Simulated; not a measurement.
# Ti2O4, r2SCAN: a self-consistent calculation at fixed positions

Program: an electronic-structure code (development build), plane waves with its own PAW datasets. The cell is strained, with displaced atoms. It was generated, and needn't be a real material.

## Input

Lengths are in Å, energies in eV and positions fractional. Keys for the starting density, mixing and convergence are left out.

```yaml
crystal:
  lattice:
    - [-1.81953484, 1.87560689, 4.68913287]
    - [1.90227596, -1.86970884, 4.71967617]
    - [1.82231, 1.872484, -4.68678853]
  atoms:
    - { symbol: Ti, position: [0.00641392, 0.00240754, 0.00906879], spin: 1.0 }
    - { symbol: Ti, position: [0.75256659, 0.25555058, 0.50451354], spin: 1.0 }
    - { symbol: O, position: [0.17896828, 0.17684587, 0.99648199], spin: 0.0 }
    - { symbol: O, position: [0.92522116, 0.42538847, 0.49642568], spin: 0.0 }
    - { symbol: O, position: [0.57381485, 0.07273846, 0.49909594], spin: 0.0 }
    - { symbol: O, position: [0.82409273, 0.81841681, 0.99572336], spin: 0.0 }
kpoints:
  mp_grid: { grid: [5, 5, 7], shift: [0.0, 0.0, 0.0] }
magnetization:
  spin_polarized: true
scf:
  occupations: { method: methfessel_paxton, width: 0.0217 }
hamiltonian:
  pseudopotentials: { kind: paw }
  xc: r2scan
basis:
  ecutwfc: 500
```

## Result

- Free energy: -7287.2409 eV per cell, -1214.5401 eV per atom (its zero depends on the PAW datasets)
- Energy extrapolated to zero smearing: -7287.2409 eV per cell
- Valence electrons: 48
- k-points at the start of the run: 88
- Spin: collinear, with every site's spin moment under 0.01 μB

Electrons near each atom are the smooth valence density's integral over a sphere (radii in Å: Ti 1.40, O 0.95). The spheres may overlap, only waves up to 11 Å⁻¹ are summed, and the values aren't ionic charges.

| Atom | Electrons |
|---|---|
| Ti 1 | 13.21 |
| Ti 2 | 13.35 |
| O 3 | 5.96 |
| O 4 | 6.01 |
| O 5 | 5.97 |
| O 6 | 6.00 |

Long-wave Fourier components of the smooth valence density, as its integral over the cell times exp(-iG·r), in electrons:

| h k l | d, Å | Re | Im |
|---|---|---|---|
| 1 1 -1 | 4.704 | -0.16 | 0.31 |
| 0 1 0 | 3.484 | 11.9 | -12.4 |
| 1 0 0 | 3.483 | 12.4 | 12.0 |
| 0 1 -1 | 3.480 | 12.3 | 12.5 |
| 1 0 -1 | 3.442 | 12.2 | -12.2 |
| 0 0 1 | 2.644 | -0.01 | -0.11 |
| 1 -1 0 | 2.640 | -0.01 | -0.46 |
| 1 2 -1 | 2.420 | -1.28 | -1.74 |
| 2 1 -1 | 2.407 | -1.86 | 1.68 |
| 1 2 -2 | 2.404 | -1.69 | 2.14 |
| 2 1 -2 | 2.378 | -1.67 | -1.14 |
| 2 2 -2 | 2.352 | 7.64 | -0.15 |
| 1 1 0 | 2.318 | 2.42 | -0.68 |
| 0 2 -1 | 2.314 | 2.31 | -0.10 |

This state isn't known to be the ground state.
